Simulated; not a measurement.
# W2O6K2, LDA +U: a self-consistent calculation at fixed positions

Program: an electronic-structure code (development build), plane waves with its own PAW datasets. The cell is a known structure type with other elements put in, at an estimated volume. It was generated, and needn't be a real material.

## Input

Lengths are in Å, energies in eV and positions fractional. Keys for the starting density, mixing and convergence are left out.

```yaml
crystal:
  lattice:
    - [0.0, 3.88469125, 3.88469125]
    - [3.88469125, 0.0, 3.88469125]
    - [3.88469125, 3.88469125, 0.0]
  atoms:
    - { symbol: W, position: [0.0, 0.0, 0.0], spin: 1.0 }
    - { symbol: W, position: [0.5, 0.5, 0.5], spin: -1.0 }
    - { symbol: O, position: [0.75, 0.25, 0.25] }
    - { symbol: O, position: [0.25, 0.75, 0.75] }
    - { symbol: O, position: [0.25, 0.75, 0.25] }
    - { symbol: O, position: [0.75, 0.25, 0.75] }
    - { symbol: O, position: [0.25, 0.25, 0.75] }
    - { symbol: O, position: [0.75, 0.75, 0.25] }
    - { symbol: K, position: [0.25, 0.25, 0.25] }
    - { symbol: K, position: [0.75, 0.75, 0.75] }
kpoints:
  mp_grid: { grid: [4, 4, 4], shift: [0.0, 0.0, 0.0] }
magnetization:
  spin_polarized: true
scf:
  occupations: { method: fermi_dirac }
  lower_state_search: "off"
hamiltonian:
  pseudopotentials: { kind: paw }
  xc: lda
  hubbard:
    projectors: all-electron-ortho-atomic
    sites: [{ species: W, l: d, u_eff: 1.75 }]
basis:
  ecutwfc: 420
```

## Result

- Free energy: -26587.4745 eV per cell, -2658.7475 eV per atom (its zero depends on the PAW datasets)
- Energy extrapolated to zero smearing: -26587.4488 eV per cell
- Valence electrons: 82
- k-points at the start of the run: 8
- Spin: collinear, with every site's spin moment under 0.01 μB

Electrons near each atom are the smooth valence density's integral over a sphere (radii in Å: W 1.40, O 0.95, K 1.40). The spheres may overlap, only waves up to 11 Å⁻¹ are summed, and the values aren't ionic charges.

| Atom | Electrons |
|---|---|
| W 1 | 13.42 |
| W 2 | 13.42 |
| O 3 | 5.79 |
| O 4 | 5.79 |
| O 5 | 5.79 |
| O 6 | 5.79 |
| O 7 | 5.79 |
| O 8 | 5.79 |
| K 9 | 7.98 |
| K 10 | 7.98 |

Long-wave Fourier components of the smooth valence density, as its integral over the cell times exp(-iG·r), in electrons:

| h k l | d, Å | Re | Im |
|---|---|---|---|
| 0 1 1 | 3.885 | 15.9 | 0.00 |
| 1 0 1 | 3.885 | 15.9 | 0.00 |
| 1 1 0 | 3.885 | 15.9 | 0.00 |
| 1 1 2 | 2.747 | 13.8 | 0.00 |
| 1 2 1 | 2.747 | 13.8 | 0.00 |
| 1 -1 0 | 2.747 | 13.8 | 0.00 |
| 2 1 1 | 2.747 | 13.8 | 0.00 |
| 0 1 -1 | 2.747 | 13.8 | 0.00 |
| 1 0 -1 | 2.747 | 13.8 | 0.00 |
| 0 2 0 | 2.243 | -18.3 | 0.00 |
| 2 0 0 | 2.243 | -18.3 | 0.00 |
| 2 2 2 | 2.243 | -18.3 | 0.00 |
| 0 0 2 | 2.243 | -18.3 | 0.00 |
| 0 2 2 | 1.942 | 30.3 | 0.00 |

This state isn't known to be the ground state.
